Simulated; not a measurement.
# Co2HgSnS4, a composed functional: a self-consistent calculation at fixed positions

Program: an electronic-structure code (development build), plane waves with its own PAW datasets. The cell is a known structure type with other elements put in, at an estimated volume. It was generated, and needn't be a real material.

## Input

Lengths are in Å, energies in eV and positions fractional. Keys for the starting density, mixing and convergence are left out.

```yaml
crystal:
  lattice:
    - [0.0, 5.53837097, 0.0]
    - [5.53837097, 0.0, 0.0]
    - [2.76918599, 2.76918599, -5.528791]
  atoms:
    - { symbol: Co, position: [0.0, 0.0, 0.0] }
    - { symbol: Co, position: [0.75, 0.25, 0.5] }
    - { symbol: Hg, position: [0.25, 0.75, 0.5] }
    - { symbol: Sn, position: [0.5, 0.5, 0.0] }
    - { symbol: S, position: [0.37161, 0.88441, 0.74358] }
    - { symbol: S, position: [0.11559, 0.11519, 0.25642] }
    - { symbol: S, position: [0.88481, 0.37201, 0.74358] }
    - { symbol: S, position: [0.62799, 0.62839, 0.25642] }
kpoints:
  mp_grid: { grid: [4, 4, 3], shift: [0.5, 0.5, 0.0] }
magnetization:
  spin_polarized: false
scf:
  occupations: { method: fermi_dirac }
  lower_state_search: "off"
hamiltonian:
  pseudopotentials: { kind: paw }
  xc: { exchange: rpbe, correlation: pbe }
basis:
  ecutwfc: 420
```

## Result

- Free energy: -33744.0815 eV per cell, -4218.0102 eV per atom (its zero depends on the PAW datasets)
- Energy extrapolated to zero smearing: -33743.9098 eV per cell
- Valence electrons: 92
- k-points at the start of the run: 24
- Spin: not polarised

Electrons near each atom are the smooth valence density's integral over a sphere (radii in Å: Co 1.39, Hg 1.40, Sn 1.40, S 1.32). The spheres may overlap, only waves up to 11 Å⁻¹ are summed, and the values aren't ionic charges.

| Atom | Electrons |
|---|---|
| Co 1 | 16.44 |
| Co 2 | 16.44 |
| Hg 3 | 18.92 |
| Sn 4 | 12.33 |
| S 5 | 5.47 |
| S 6 | 5.47 |
| S 7 | 5.47 |
| S 8 | 5.47 |

Long-wave Fourier components of the smooth valence density, as its integral over the cell times exp(-iG·r), in electrons:

| h k l | d, Å | Re | Im |
|---|---|---|---|
| 0 0 1 | 5.529 | -6.38 | 0.00 |
| 0 1 0 | 4.952 | 4.54 | 1.47 |
| 0 1 1 | 4.952 | 4.54 | -1.47 |
| 1 0 0 | 4.952 | 4.54 | -1.47 |
| 1 0 1 | 4.952 | 4.54 | 1.47 |
| 1 -1 0 | 3.916 | -5.12 | 0.00 |
| 1 1 1 | 3.916 | -5.12 | 0.00 |
| 1 -1 1 | 3.196 | 47.6 | -11.6 |
| 1 -1 -1 | 3.196 | 47.6 | 11.6 |
| 1 1 0 | 3.196 | 47.6 | -11.6 |
| 1 1 2 | 3.196 | 47.6 | 11.6 |
| 0 1 2 | 3.068 | 4.19 | -0.04 |
| 0 1 -1 | 3.068 | 4.19 | 0.04 |
| 1 0 2 | 3.068 | 4.19 | 0.04 |

This state isn't known to be the ground state.
